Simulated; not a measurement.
# Cl4Hg2Au2S2, Hartree-Fock: a self-consistent calculation at fixed positions

Program: an electronic-structure code (development build), plane waves with its own PAW datasets. The cell is a known structure type with other elements put in, at an estimated volume. It was generated, and needn't be a real material.

## Input

Lengths are in Å, energies in eV and positions fractional. Keys for the starting density, mixing and convergence are left out.

```yaml
crystal:
  lattice:
    - [3.916408, 0.0, 0.0]
    - [1.958204, -6.761746, 0.0]
    - [0.0, 0.0, -8.70269]
  atoms:
    - { symbol: Cl, position: [0.34378, 0.31244, 0.43785] }
    - { symbol: Cl, position: [0.65622, 0.68756, 0.93785] }
    - { symbol: Cl, position: [0.65622, 0.68756, 0.56215] }
    - { symbol: Cl, position: [0.34378, 0.31244, 0.06215] }
    - { symbol: Hg, position: [0.29152, 0.41696, 0.75] }
    - { symbol: Hg, position: [0.70848, 0.58304, 0.25] }
    - { symbol: Au, position: [0.0, 0.0, 0.5] }
    - { symbol: Au, position: [0.0, 0.0, 0.0] }
    - { symbol: S, position: [0.91903, 0.16194, 0.75] }
    - { symbol: S, position: [0.08097, 0.83806, 0.25] }
kpoints:
  mp_grid: { grid: [3, 2, 1], shift: [0, 0, 0] }
magnetization:
  spin_polarized: false
scf:
  occupations: { method: fermi_dirac }
hamiltonian:
  pseudopotentials: { kind: paw }
  xc: hf
basis:
  ecutwfc: 420
```

## Result

The hybrid ran on the mesh above. Its free energy and density were then corrected to a 5×3×2 mesh, by adding the change that a PBE run showed between the two meshes.

- Free energy: -59435.1342 eV per cell, -5943.5134 eV per atom (its zero depends on the PAW datasets)
- Valence electrons: 118
- k-points at the start of the run: 4
- Spin: not polarised

Electrons near each atom are the smooth valence density's integral over a sphere (radii in Å: Cl 1.28, Hg 1.40, Au 1.40, S 1.32). The spheres may overlap, only waves up to 11 Å⁻¹ are summed, and the values aren't ionic charges.

| Atom | Electrons |
|---|---|
| Cl 1 | 6.24 |
| Cl 2 | 6.24 |
| Cl 3 | 6.24 |
| Cl 4 | 6.24 |
| Hg 5 | 18.25 |
| Hg 6 | 18.25 |
| Au 7 | 17.62 |
| Au 8 | 17.62 |
| S 9 | 5.43 |
| S 10 | 5.43 |

Long-wave Fourier components of the smooth valence density, as its integral over the cell times exp(-iG·r), in electrons:

| h k l | d, Å | Re | Im |
|---|---|---|---|
| 0 1 0 | 6.762 | -0.94 | 0.00 |
| 0 1 1 | 5.340 | 16.7 | 0.00 |
| 0 1 -1 | 5.340 | -16.7 | 0.00 |
| 0 0 2 | 4.351 | 4.71 | 0.00 |
| 1 0 0 | 3.762 | 15.9 | 0.00 |
| 1 1 0 | 3.762 | 15.9 | 0.00 |
| 0 1 2 | 3.659 | 43.1 | 0.00 |
| 0 1 -2 | 3.659 | 43.1 | 0.00 |
| 1 0 1 | 3.453 | 18.1 | 0.00 |
| 1 0 -1 | 3.453 | -18.1 | 0.00 |
| 1 1 1 | 3.453 | -18.1 | 0.00 |
| 1 1 -1 | 3.453 | 18.1 | 0.00 |
| 0 2 0 | 3.381 | 24.8 | 0.00 |
| 0 2 1 | 3.151 | -13.4 | 0.00 |

This state isn't known to be the ground state.
